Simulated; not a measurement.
# In2Ta2O8, a composed functional: a self-consistent calculation at fixed positions

Program: an electronic-structure code (development build), plane waves with its own PAW datasets. The cell is a known structure type with other elements put in, at an estimated volume. It was generated, and needn't be a real material.

## Input

Lengths are in Å, energies in eV and positions fractional. Keys for the starting density, mixing and convergence are left out.

```yaml
crystal:
  lattice:
    - [5.126716, 0.0, 0.0]
    - [0.0, 5.751509, 0.0]
    - [-0.09504, 0.0, 4.818316]
  atoms:
    - { symbol: In, position: [0.25, 0.3175, 0.5] }
    - { symbol: In, position: [0.75, 0.6825, 0.5] }
    - { symbol: Ta, position: [0.25, 0.8221, 0.0] }
    - { symbol: Ta, position: [0.75, 0.1779, 0.0] }
    - { symbol: O, position: [0.901, 0.382, 0.26] }
    - { symbol: O, position: [0.599, 0.382, 0.74] }
    - { symbol: O, position: [0.099, 0.618, 0.74] }
    - { symbol: O, position: [0.401, 0.618, 0.26] }
    - { symbol: O, position: [0.438, 0.102, 0.217] }
    - { symbol: O, position: [0.062, 0.102, 0.783] }
    - { symbol: O, position: [0.562, 0.898, 0.783] }
    - { symbol: O, position: [0.938, 0.898, 0.217] }
kpoints:
  mp_grid: { grid: [4, 3, 4], shift: [0.0, 0.0, 0.0] }
magnetization:
  spin_polarized: false
scf:
  occupations: { method: methfessel_paxton, width: 0.0803 }
  lower_state_search: "off"
hamiltonian:
  pseudopotentials: { kind: paw }
  xc: { exchange: r2scan, correlation: pbesol }
basis:
  ecutwfc: 500
```

## Result

- Free energy: -35725.8686 eV per cell, -2977.1557 eV per atom (its zero depends on the PAW datasets)
- Energy extrapolated to zero smearing: -35725.8686 eV per cell
- Valence electrons: 100
- k-points at the start of the run: 20
- Spin: not polarised

Electrons near each atom are the smooth valence density's integral over a sphere (radii in Å: In 1.40, Ta 1.40, O 0.95). The spheres may overlap, only waves up to 11 Å⁻¹ are summed, and the values aren't ionic charges.

| Atom | Electrons |
|---|---|
| In 1 | 11.59 |
| In 2 | 11.59 |
| Ta 3 | 11.95 |
| Ta 4 | 11.95 |
| O 5 | 5.85 |
| O 6 | 5.85 |
| O 7 | 5.85 |
| O 8 | 5.85 |
| O 9 | 5.86 |
| O 10 | 5.86 |
| O 11 | 5.86 |
| O 12 | 5.86 |

Long-wave Fourier components of the smooth valence density, as its integral over the cell times exp(-iG·r), in electrons:

| h k l | d, Å | Re | Im |
|---|---|---|---|
| 0 1 0 | 5.752 | 1.57 | 0.00 |
| 0 0 1 | 4.818 | 1.84 | 0.00 |
| 1 1 0 | 3.827 | 1.66 | 0.00 |
| 1 -1 0 | 3.827 | -1.66 | 0.00 |
| 0 1 1 | 3.693 | 18.2 | 0.00 |
| 0 1 -1 | 3.693 | 18.2 | 0.00 |
| 1 1 -1 | 3.018 | 24.0 | 0.00 |
| 1 -1 -1 | 3.018 | -24.0 | 0.00 |
| 1 1 1 | 2.975 | 23.5 | 0.00 |
| 1 -1 1 | 2.975 | -23.5 | 0.00 |
| 0 2 0 | 2.876 | -10.6 | 0.00 |
| 2 0 0 | 2.563 | -6.87 | 0.00 |
| 1 2 0 | 2.508 | 2.71 | 0.00 |
| 1 -2 0 | 2.508 | -2.71 | 0.00 |

This state isn't known to be the ground state.
